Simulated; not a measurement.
# PdCl6K2, PBE: a self-consistent calculation at fixed positions

Program: an electronic-structure code (development build), plane waves with its own PAW datasets. The cell is a known structure type with other elements put in, at an estimated volume. It was generated, and needn't be a real material.

## Input

Lengths are in Å, energies in eV and positions fractional. Keys for the starting density, mixing and convergence are left out.

```yaml
crystal:
  lattice:
    - [0.0, 4.883136, 4.883136]
    - [4.883136, 0.0, 4.883136]
    - [4.883136, 4.883136, 0.0]
  atoms:
    - { symbol: Pd, position: [0.0, 0.0, 0.0] }
    - { symbol: Cl, position: [0.765, 0.235, 0.235] }
    - { symbol: Cl, position: [0.235, 0.765, 0.235] }
    - { symbol: Cl, position: [0.235, 0.765, 0.765] }
    - { symbol: Cl, position: [0.765, 0.235, 0.765] }
    - { symbol: Cl, position: [0.235, 0.235, 0.765] }
    - { symbol: Cl, position: [0.765, 0.765, 0.235] }
    - { symbol: K, position: [0.25, 0.25, 0.25] }
    - { symbol: K, position: [0.75, 0.75, 0.75] }
kpoints:
  mp_grid: { grid: [3, 3, 3], shift: [0.0, 0.0, 0.0] }
magnetization:
  spin_polarized: false
scf:
  occupations: { method: fermi_dirac }
  lower_state_search: "off"
hamiltonian:
  pseudopotentials: { kind: paw }
  xc: pbe
basis:
  ecutwfc: 420
```

## Result

- Free energy: -16535.7937 eV per cell, -1837.3104 eV per atom (its zero depends on the PAW datasets)
- Energy extrapolated to zero smearing: -16535.7934 eV per cell
- Valence electrons: 78
- k-points at the start of the run: 4
- Spin: not polarised

Electrons near each atom are the smooth valence density's integral over a sphere (radii in Å: Pd 1.40, Cl 1.28, K 1.40). The spheres may overlap, only waves up to 11 Å⁻¹ are summed, and the values aren't ionic charges.

| Atom | Electrons |
|---|---|
| Pd 1 | 17.64 |
| Cl 2 | 6.22 |
| Cl 3 | 6.22 |
| Cl 4 | 6.22 |
| Cl 5 | 6.22 |
| Cl 6 | 6.22 |
| Cl 7 | 6.22 |
| K 8 | 7.80 |
| K 9 | 7.80 |

Long-wave Fourier components of the smooth valence density, as its integral over the cell times exp(-iG·r), in electrons:

| h k l | d, Å | Re | Im |
|---|---|---|---|
| 0 0 1 | 5.639 | 18.8 | 0.00 |
| 0 1 0 | 5.639 | 18.8 | 0.00 |
| 1 0 0 | 5.639 | 18.8 | 0.00 |
| 1 1 1 | 5.639 | 18.8 | 0.00 |
| 0 1 1 | 4.883 | 12.1 | 0.00 |
| 1 0 1 | 4.883 | 12.1 | 0.00 |
| 1 1 0 | 4.883 | 12.1 | 0.00 |
| 0 1 -1 | 3.453 | 15.7 | 0.00 |
| 1 0 -1 | 3.453 | 15.7 | 0.00 |
| 1 1 2 | 3.453 | 15.7 | 0.00 |
| 1 2 1 | 3.453 | 15.7 | 0.00 |
| 1 -1 0 | 3.453 | 15.7 | 0.00 |
| 2 1 1 | 3.453 | 15.7 | 0.00 |
| 0 1 2 | 2.945 | 10.7 | 0.00 |

This state isn't known to be the ground state.
